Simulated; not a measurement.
# Pt4Sb4Se4, r2SCAN: a self-consistent calculation at fixed positions

Program: an electronic-structure code (development build), plane waves with its own PAW datasets. The cell is a known structure type with other elements put in, at an estimated volume. It was generated, and needn't be a real material.

## Input

Lengths are in Å, energies in eV and positions fractional. Keys for the starting density, mixing and convergence are left out.

```yaml
crystal:
  lattice:
    - [6.232151, 0.0, 0.0]
    - [0.0, 6.232151, 0.0]
    - [0.0, 0.0, 6.232151]
  atoms:
    - { symbol: Pt, position: [0.9933, 0.2612, 0.0022] }
    - { symbol: Pt, position: [0.0067, 0.7388, 0.5022] }
    - { symbol: Pt, position: [0.5067, 0.2612, 0.5022] }
    - { symbol: Pt, position: [0.4933, 0.7388, 0.0022] }
    - { symbol: Sb, position: [0.3776, 0.6276, 0.3776] }
    - { symbol: Sb, position: [0.6224, 0.3724, 0.8776] }
    - { symbol: Sb, position: [0.1224, 0.6276, 0.8776] }
    - { symbol: Sb, position: [0.8776, 0.3724, 0.3776] }
    - { symbol: Se, position: [0.6224, 0.8724, 0.6224] }
    - { symbol: Se, position: [0.3776, 0.1276, 0.1224] }
    - { symbol: Se, position: [0.8776, 0.8724, 0.1224] }
    - { symbol: Se, position: [0.1224, 0.1276, 0.6224] }
kpoints:
  mp_grid: { grid: [3, 3, 3], shift: [0.0, 0.0, 0.0] }
magnetization:
  spin_polarized: false
scf:
  occupations: { method: fermi_dirac, width: 0.0661 }
  lower_state_search: "off"
hamiltonian:
  pseudopotentials: { kind: paw }
  xc: r2scan
basis:
  ecutwfc: 500
```

## Result

- Free energy: -98060.8764 eV per cell, -8171.7397 eV per atom (its zero depends on the PAW datasets)
- Energy extrapolated to zero smearing: -98060.8333 eV per cell
- Valence electrons: 196
- k-points at the start of the run: 8
- Spin: not polarised

Electrons near each atom are the smooth valence density's integral over a sphere (radii in Å: Pt 1.40, Sb 1.40, Se 1.40). The spheres may overlap, only waves up to 11 Å⁻¹ are summed, and the values aren't ionic charges.

| Atom | Electrons |
|---|---|
| Pt 1 | 17.27 |
| Pt 2 | 17.27 |
| Pt 3 | 17.27 |
| Pt 4 | 17.27 |
| Sb 5 | 13.33 |
| Sb 6 | 13.33 |
| Sb 7 | 13.33 |
| Sb 8 | 13.33 |
| Se 9 | 15.12 |
| Se 10 | 15.12 |
| Se 11 | 15.12 |
| Se 12 | 15.12 |

Long-wave Fourier components of the smooth valence density, as the integral over the cell of the density times exp(-iG·r), in electrons:

| h k l | d, Å | Re | Im |
|---|---|---|---|
| 0 1 0 | 6.232 | -0.32 | 0.00 |
| 1 1 0 | 4.407 | -1.13 | 0.00 |
| 1 -1 0 | 4.407 | 1.13 | 0.00 |
| 1 1 1 | 3.598 | 2.06 | -17.3 |
| 1 1 -1 | 3.598 | -2.06 | -17.3 |
| 1 -1 1 | 3.598 | -2.06 | 17.3 |
| 1 -1 -1 | 3.598 | 2.06 | 17.3 |
| 0 0 2 | 3.116 | 47.7 | -9.38 |
| 0 2 0 | 3.116 | -47.2 | 0.00 |
| 2 0 0 | 3.116 | 47.5 | 0.00 |
| 0 1 2 | 2.787 | -2.96 | -51.7 |
| 0 1 -2 | 2.787 | -2.96 | 51.7 |
| 1 2 0 | 2.787 | -52.1 | 0.00 |
| 1 -2 0 | 2.787 | 52.1 | 0.00 |

This state isn't known to be the ground state.
